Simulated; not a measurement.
# Sb4Pd2Nd2, a composed functional: a self-consistent calculation at fixed positions

Program: an electronic-structure code (development build), plane waves with its own PAW datasets. The cell is disordered. It was generated, and needn't be a real material.

## Input

Lengths are in Å, energies in eV and positions fractional. Keys for the starting density, mixing and convergence are left out.

```yaml
crystal:
  lattice:
    - [6.236276, 0.098993, 0.521795]
    - [0.168474, 6.457748, -1.011567]
    - [-0.03399, -0.039164, 4.938283]
  atoms:
    - { symbol: Sb, position: [0.723019, 0.038325, 0.681414] }
    - { symbol: Sb, position: [0.854036, 0.43804, 0.777851] }
    - { symbol: Pd, position: [0.501844, 0.579314, 0.573075] }
    - { symbol: Pd, position: [0.433546, 0.877511, 0.03274] }
    - { symbol: Nd, position: [0.067314, 0.707014, 0.385991] }
    - { symbol: Nd, position: [0.998063, 0.18293, 0.201137] }
    - { symbol: Sb, position: [0.487742, 0.343447, 0.063673] }
    - { symbol: Sb, position: [0.292523, 0.102816, 0.654852] }
kpoints:
  mp_grid: { grid: [3, 3, 4], shift: [0.5, 0.5, 0.0] }
magnetization:
  spin_polarized: false
scf:
  occupations: { method: fermi_dirac }
  lower_state_search: "off"
hamiltonian:
  pseudopotentials: { kind: paw }
  xc: { exchange: { slater: 0.39, pbe: 0.61 }, correlation: pbe }
basis:
  ecutwfc: 420
```

## Result

- Free energy: -53881.5756 eV per cell, -6735.1969 eV per atom (its zero depends on the PAW datasets)
- Energy extrapolated to zero smearing: -53880.9525 eV per cell
- Valence electrons: 124
- k-points at the start of the run: 19
- Spin: not polarised

Electrons near each atom are the smooth valence density's integral over a sphere (radii in Å: Sb 1.40, Pd 1.40, Nd 1.40). The spheres may overlap, only waves up to 11 Å⁻¹ are summed, and the values aren't ionic charges.

| Atom | Electrons |
|---|---|
| Sb 1 | 13.32 |
| Sb 2 | 13.32 |
| Pd 3 | 17.20 |
| Pd 4 | 17.18 |
| Nd 5 | 11.56 |
| Nd 6 | 11.68 |
| Sb 7 | 13.21 |
| Sb 8 | 13.26 |

Long-wave Fourier components of the smooth valence density, as its integral over the cell times exp(-iG·r), in electrons:

| h k l | d, Å | Re | Im |
|---|---|---|---|
| 0 1 0 | 6.446 | 2.84 | -7.15 |
| 1 0 0 | 6.235 | -19.8 | -1.34 |
| 0 0 1 | 4.856 | -2.03 | 15.2 |
| 1 1 0 | 4.577 | 7.23 | -16.9 |
| 1 -1 0 | 4.391 | -6.20 | -1.50 |
| 0 1 -1 | 4.229 | 2.03 | -9.70 |
| 1 0 1 | 3.994 | -23.1 | -11.3 |
| 1 0 -1 | 3.687 | 3.41 | 8.78 |
| 0 1 1 | 3.603 | 11.7 | -8.89 |
| 1 -1 1 | 3.575 | -11.6 | -4.64 |
| 1 1 -1 | 3.430 | -14.0 | -0.26 |
| 1 1 1 | 3.240 | 0.69 | -15.5 |
| 0 2 0 | 3.223 | 10.3 | -5.07 |
| 2 0 0 | 3.118 | 21.4 | 15.6 |

This state isn't known to be the ground state.
